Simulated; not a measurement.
# Ni2Si2Nd, PBE: a self-consistent calculation at fixed positions

Program: an electronic-structure code (development build), plane waves with its own PAW datasets. The cell is disordered. It was generated, and needn't be a real material.

## Input

Lengths are in Å, energies in eV and positions fractional. Keys for the starting density, mixing and convergence are left out.

```yaml
crystal:
  lattice:
    - [4.676052, -0.269225, 1.127015]
    - [0.008424, 3.838058, 0.089971]
    - [0.549079, 0.483471, 4.680649]
  atoms:
    - { symbol: Ni, position: [0.041559, 0.107199, 0.84289] }
    - { symbol: Ni, position: [0.536579, 0.348801, 0.552526] }
    - { symbol: Si, position: [0.971527, 0.63187, 0.578523] }
    - { symbol: Si, position: [0.04443, 0.176048, 0.322421] }
    - { symbol: Nd, position: [0.463084, 0.745725, 0.037458] }
kpoints:
  mp_grid: { grid: [4, 5, 4], shift: [0.5, 0.5, 0.0] }
magnetization:
  spin_polarized: false
scf:
  occupations: { method: fermi_dirac }
  lower_state_search: "off"
hamiltonian:
  pseudopotentials: { kind: paw }
  xc: pbe
basis:
  ecutwfc: 420
```

## Result

- Free energy: -20281.1670 eV per cell, -4056.2334 eV per atom (its zero depends on the PAW datasets)
- Energy extrapolated to zero smearing: -20280.8908 eV per cell
- Valence electrons: 58
- k-points at the start of the run: 40
- Spin: not polarised

Electrons near each atom are the smooth valence density's integral over a sphere (radii in Å: Ni 1.38, Si 1.40, Nd 1.40). The spheres may overlap, only waves up to 11 Å⁻¹ are summed, and the values aren't ionic charges.

| Atom | Electrons |
|---|---|
| Ni 1 | 17.94 |
| Ni 2 | 17.66 |
| Si 3 | 3.94 |
| Si 4 | 3.90 |
| Nd 5 | 11.73 |

Long-wave Fourier components of the smooth valence density, as its integral over the cell times exp(-iG·r), in electrons:

| h k l | d, Å | Re | Im |
|---|---|---|---|
| 1 0 0 | 4.513 | -5.00 | -2.96 |
| 0 0 1 | 4.408 | 0.11 | 15.0 |
| 1 0 1 | 3.902 | 12.3 | 1.15 |
| 0 1 0 | 3.791 | 2.32 | -13.4 |
| 0 1 1 | 3.116 | 25.0 | 17.8 |
| 1 -1 0 | 3.052 | 16.6 | -0.86 |
| 1 1 1 | 2.789 | 0.68 | -10.8 |
| 1 1 0 | 2.773 | 18.6 | -7.87 |
| 1 0 -1 | 2.717 | 11.3 | -13.2 |
| 0 1 -1 | 2.681 | 2.24 | 5.19 |
| 1 -1 1 | 2.654 | 2.49 | 30.5 |
| 1 -1 -1 | 2.386 | -0.14 | 7.05 |
| 2 0 1 | 2.370 | 5.87 | 14.8 |
| 1 0 2 | 2.324 | -13.1 | 21.9 |

This state isn't known to be the ground state.
